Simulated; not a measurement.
# Mo8Ge4, PBEsol with spin-orbit coupling: a self-consistent calculation at fixed positions

Program: an electronic-structure code (development build), plane waves with its own PAW datasets. The cell is a known structure type with other elements put in, then strained and with its atoms displaced. It was generated, and needn't be a real material.

## Input

Lengths are in Å, energies in eV and positions fractional. Keys for the starting density, mixing and convergence are left out.

```yaml
crystal:
  lattice:
    - [6.630653, -0.044842, 0.11094]
    - [-0.028931, 4.045631, -0.012666]
    - [0.13275, -0.023491, 7.744426]
  atoms:
    - { symbol: Mo, position: [0.010472, 0.266521, 0.689753] }
    - { symbol: Mo, position: [0.47784, 0.758673, 0.193419] }
    - { symbol: Mo, position: [0.506852, 0.245182, 0.81357] }
    - { symbol: Mo, position: [0.977883, 0.747934, 0.32199] }
    - { symbol: Ge, position: [0.236807, 0.250988, 0.404762] }
    - { symbol: Ge, position: [0.260169, 0.758908, 0.903176] }
    - { symbol: Ge, position: [0.741796, 0.232939, 0.098036] }
    - { symbol: Ge, position: [0.754906, 0.746641, 0.578233] }
    - { symbol: Mo, position: [0.158233, 0.23642, 0.08364] }
    - { symbol: Mo, position: [0.346899, 0.744519, 0.576763] }
    - { symbol: Mo, position: [0.64709, 0.263127, 0.427531] }
    - { symbol: Mo, position: [0.852974, 0.730646, 0.925752] }
kpoints:
  mp_grid: { grid: [3, 5, 3], shift: [0.0, 0.0, 0.0] }
magnetization:
  noncollinear: true
  spin_orbit: true
scf:
  occupations: { method: fermi_dirac }
hamiltonian:
  pseudopotentials: { kind: paw_fr }
  xc: pbesol
basis:
  ecutwfc: 420
```

## Result

- Free energy: -56198.6775 eV per cell, -4683.2231 eV per atom (its zero depends on the PAW datasets)
- Energy extrapolated to zero smearing: -56198.4288 eV per cell
- Valence electrons: 168
- k-points at the start of the run: 23
- Spin: spinor wavefunctions, with every site's spin moment under 0.01 μB

Electrons near each atom are the smooth valence density's integral over a sphere (radii in Å: Mo 1.40, Ge 1.40). The spheres may overlap, only waves up to 11 Å⁻¹ are summed, and the values aren't ionic charges.

| Atom | Electrons |
|---|---|
| Mo 1 | 12.42 |
| Mo 2 | 12.38 |
| Mo 3 | 12.41 |
| Mo 4 | 12.50 |
| Ge 5 | 13.40 |
| Ge 6 | 13.42 |
| Ge 7 | 13.33 |
| Ge 8 | 13.49 |
| Mo 9 | 12.67 |
| Mo 10 | 12.69 |
| Mo 11 | 12.75 |
| Mo 12 | 12.61 |

Long-wave Fourier components of the smooth valence density, as its integral over the cell times exp(-iG·r), in electrons:

| h k l | d, Å | Re | Im |
|---|---|---|---|
| 0 0 1 | 7.741 | -2.15 | -1.46 |
| 1 0 0 | 6.627 | -0.36 | -1.00 |
| 1 0 1 | 5.121 | 4.68 | -1.57 |
| 1 0 -1 | 4.952 | 2.56 | -1.52 |
| 0 1 0 | 4.045 | -0.33 | 0.09 |
| 0 0 2 | 3.870 | 12.6 | 1.70 |
| 0 1 -1 | 3.594 | 9.61 | 0.88 |
| 0 1 1 | 3.577 | -3.60 | -3.29 |
| 1 -1 0 | 3.474 | -1.13 | -1.65 |
| 1 1 0 | 3.432 | -1.87 | -1.32 |
| 1 0 2 | 3.393 | 12.5 | 3.55 |
| 2 0 0 | 3.314 | -18.5 | 2.24 |
| 1 0 -2 | 3.294 | -11.7 | 2.16 |
| 1 -1 1 | 3.197 | -10.8 | -3.31 |

This state isn't known to be the ground state.
